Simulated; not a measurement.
# Os2Ga4, r2SCAN with spin-orbit coupling: a self-consistent calculation at fixed positions

Program: an electronic-structure code (development build), plane waves with its own PAW datasets. The cell is strained, with displaced atoms. It was generated, and needn't be a real material.

## Input

Lengths are in Å, energies in eV and positions fractional. Keys for the starting density, mixing and convergence are left out.

```yaml
crystal:
  lattice:
    - [0.008285, 4.601997, 0.018636]
    - [-0.008043, -2.283803, 4.261091]
    - [4.023926, 2.308202, 0.005643]
  atoms:
    - { symbol: Os, position: [0.016714, 0.021326, 0.007768], spin: 2, spin_axis: [0.86742, 0.49757, 0.00122] }
    - { symbol: Os, position: [0.194572, 0.46131, 0.526989], spin: 2, spin_axis: [0.86742, 0.49757, 0.00122] }
    - { symbol: Ga, position: [0.661541, 0.004023, 0.680759] }
    - { symbol: Ga, position: [0.307445, 0.003014, 0.343016] }
    - { symbol: Ga, position: [0.591916, 0.51635, 0.847599] }
    - { symbol: Ga, position: [0.931194, 0.509182, 0.127257] }
kpoints:
  mp_grid: { grid: [5, 4, 5], shift: [0.0, 0.0, 0.5] }
magnetization:
  noncollinear: true
  spin_orbit: true
scf:
  occupations: { method: fermi_dirac }
hamiltonian:
  pseudopotentials: { kind: paw_fr }
  xc: r2scan
basis:
  ecutwfc: 500
```

## Result

- Free energy: -37896.8025 eV per cell, -6316.1338 eV per atom (its zero depends on the PAW datasets)
- Energy extrapolated to zero smearing: -37896.7977 eV per cell
- Valence electrons: 84
- k-points at the start of the run: 100
- Spin: spinor wavefunctions, with every site's spin moment under 0.01 μB

Electrons near each atom are the smooth valence density's integral over a sphere (radii in Å: Os 1.40, Ga 1.40). The spheres may overlap, only waves up to 11 Å⁻¹ are summed, and the values aren't ionic charges.

| Atom | Electrons |
|---|---|
| Os 1 | 15.24 |
| Os 2 | 15.22 |
| Ga 3 | 12.78 |
| Ga 4 | 12.71 |
| Ga 5 | 12.72 |
| Ga 6 | 12.78 |

Long-wave Fourier components of the smooth valence density, as its integral over the cell times exp(-iG·r), in electrons:

| h k l | d, Å | Re | Im |
|---|---|---|---|
| 0 1 0 | 4.270 | 0.31 | -3.31 |
| 0 0 1 | 4.020 | 3.25 | 3.22 |
| 1 0 1 | 3.631 | -2.53 | 1.42 |
| 1 0 0 | 3.624 | 6.38 | -2.53 |
| 1 -1 1 | 3.614 | -1.83 | -3.83 |
| 1 -1 0 | 3.602 | 0.87 | 0.71 |
| 0 1 -1 | 2.930 | -2.76 | 4.20 |
| 0 1 1 | 2.924 | -2.71 | -0.10 |
| 1 1 1 | 2.326 | 0.60 | -2.58 |
| 1 1 0 | 2.326 | -5.33 | -4.35 |
| 1 -2 1 | 2.313 | 0.87 | 0.18 |
| 1 -2 0 | 2.308 | -1.90 | 0.41 |
| 2 -1 1 | 2.301 | -0.01 | -0.68 |
| 1 0 2 | 2.240 | 22.5 | -22.6 |

This state isn't known to be the ground state.
